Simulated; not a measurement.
# CdV6, a composed functional: a self-consistent calculation at fixed positions

Program: an electronic-structure code (development build), plane waves with its own PAW datasets. The cell is a crystal's, with a point defect. It was generated, and needn't be a real material.

## Input

Lengths are in Å, energies in eV and positions fractional. Keys for the starting density, mixing and convergence are left out.

```yaml
crystal:
  lattice:
    - [9.796461, 0.049825, -0.033208]
    - [0.024913, 4.920874, 0.03287]
    - [-0.016604, 0.03287, 4.953273]
  atoms:
    - { symbol: Cd, position: [0.491419, 0.003696, 0.968535] }
    - { symbol: V, position: [0.271112, 0.956732, 0.520049] }
    - { symbol: V, position: [0.747931, 0.003475, 0.518132] }
    - { symbol: V, position: [0.000669, 0.532399, 0.467239] }
    - { symbol: V, position: [0.533759, 0.50708, 0.537382] }
    - { symbol: V, position: [0.237398, 0.461465, 0.986861] }
    - { symbol: V, position: [0.731093, 0.440646, 0.014225] }
kpoints:
  mp_grid: { grid: [2, 4, 4], shift: [0.0, 0.5, 0.0] }
magnetization:
  spin_polarized: false
scf:
  occupations: { method: gaussian, width: 0.0343 }
  lower_state_search: "off"
hamiltonian:
  pseudopotentials: { kind: paw }
  xc: { exchange: r2scan, correlation: pbe }
basis:
  ecutwfc: 500
```

## Result

- Free energy: -25745.2537 eV per cell, -3677.8934 eV per atom (its zero depends on the PAW datasets)
- Energy extrapolated to zero smearing: -25745.2464 eV per cell
- Valence electrons: 98
- k-points at the start of the run: 16
- Spin: not polarised

Electrons near each atom are the smooth valence density's integral over a sphere (radii in Å: Cd 1.40, V 1.40). The spheres may overlap, only waves up to 11 Å⁻¹ are summed, and the values aren't ionic charges.

| Atom | Electrons |
|---|---|
| Cd 1 | 18.56 |
| V 2 | 11.37 |
| V 3 | 11.39 |
| V 4 | 11.36 |
| V 5 | 11.42 |
| V 6 | 11.35 |
| V 7 | 11.41 |

Long-wave Fourier components of the smooth valence density, as its integral over the cell times exp(-iG·r), in electrons:

| h k l | d, Å | Re | Im |
|---|---|---|---|
| 1 0 0 | 9.796 | -21.1 | 1.58 |
| 0 0 1 | 4.953 | -4.16 | 6.21 |
| 0 1 0 | 4.920 | -3.52 | -1.54 |
| 2 0 0 | 4.898 | -4.66 | -4.48 |
| 1 0 -1 | 4.432 | -16.8 | 4.62 |
| 1 1 0 | 4.415 | -13.2 | -0.16 |
| 1 0 1 | 4.408 | -13.6 | -10.8 |
| 1 -1 0 | 4.379 | -21.5 | -4.00 |
| 0 1 1 | 3.514 | -2.69 | -5.50 |
| 2 0 -1 | 3.495 | -2.47 | -1.25 |
| 2 1 0 | 3.489 | -4.40 | 16.1 |
| 2 0 1 | 3.471 | -2.05 | 0.43 |
| 0 1 -1 | 3.468 | -2.51 | -15.0 |
| 2 -1 0 | 3.454 | -1.21 | 5.79 |

This state isn't known to be the ground state.
